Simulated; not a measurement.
# Pt3Pb, PBE +U with spin-orbit coupling: a self-consistent calculation at fixed positions

Program: an electronic-structure code (development build), plane waves with its own PAW datasets. The cell is a crystal's, with a point defect. It was generated, and needn't be a real material.

## Input

Lengths are in Å, energies in eV and positions fractional. Keys for the starting density, mixing and convergence are left out.

```yaml
crystal:
  lattice:
    - [4.232014, -0.05424, -0.118334]
    - [-0.05424, 4.021628, -0.081473]
    - [-0.118334, -0.081473, 3.914941]
  atoms:
    - { symbol: Pt, position: [0.996236, 0.996331, 0.995691] }
    - { symbol: Pt, position: [0.988307, 0.510258, 0.522537] }
    - { symbol: Pt, position: [0.516121, 0.982484, 0.498145] }
    - { symbol: Pb, position: [0.492095, 0.505059, 0.999631] }
kpoints:
  mp_grid: { grid: [4, 5, 5], shift: [0.0, 0.5, 0.5] }
magnetization:
  noncollinear: true
  spin_orbit: true
scf:
  occupations: { method: fermi_dirac, width: 0.0409 }
hamiltonian:
  pseudopotentials: { kind: paw_fr }
  xc: pbe
  hubbard:
    projectors: all-electron-ortho-atomic
    sites: [{ species: Pt, l: d, u_eff: 4.13 }]
basis:
  ecutwfc: 420
```

## Result

- Free energy: -49612.8526 eV per cell, -12403.2131 eV per atom (its zero depends on the PAW datasets)
- Energy extrapolated to zero smearing: -49612.8493 eV per cell
- Valence electrons: 68
- k-points at the start of the run: 51
- Spin: spinor wavefunctions, with every site's spin moment under 0.01 μB

Electrons near each atom are the smooth valence density's integral over a sphere (radii in Å: Pt 1.40, Pb 1.40). The spheres may overlap, only waves up to 11 Å⁻¹ are summed, and the values aren't ionic charges.

| Atom | Electrons |
|---|---|
| Pt 1 | 17.12 |
| Pt 2 | 17.13 |
| Pt 3 | 17.13 |
| Pb 4 | 12.20 |

Eigenvalues of the Hubbard occupation matrices (spin and orbital together):

- Pt 1 5d: 0.88 0.88 0.90 0.90 0.92 0.92 0.95 0.95 0.97 0.97
- Pt 2 5d: 0.88 0.88 0.90 0.90 0.91 0.91 0.95 0.95 0.97 0.97
- Pt 3 5d: 0.88 0.88 0.90 0.90 0.91 0.91 0.96 0.96 0.96 0.96

Long-wave Fourier components of the smooth valence density, as its integral over the cell times exp(-iG·r), in electrons:

| h k l | d, Å | Re | Im |
|---|---|---|---|
| 1 0 0 | 4.225 | 4.09 | 2.25 |
| 0 1 0 | 4.018 | 3.93 | 2.97 |
| 0 0 1 | 3.908 | -3.81 | 2.10 |
| 1 0 -1 | 2.957 | 3.61 | -3.91 |
| 1 -1 0 | 2.953 | -3.11 | 1.39 |
| 1 1 0 | 2.872 | -3.37 | 0.42 |
| 0 1 -1 | 2.862 | 3.35 | -0.02 |
| 1 0 1 | 2.788 | 3.26 | -0.05 |
| 0 1 1 | 2.744 | 3.07 | -2.57 |
| 1 1 -1 | 2.396 | 31.0 | 1.52 |
| 1 -1 -1 | 2.368 | 30.0 | 0.67 |
| 1 -1 1 | 2.345 | 30.0 | -0.98 |
| 1 1 1 | 2.240 | 28.1 | -0.18 |
| 2 0 0 | 2.113 | 25.5 | 0.41 |

This state isn't known to be the ground state.
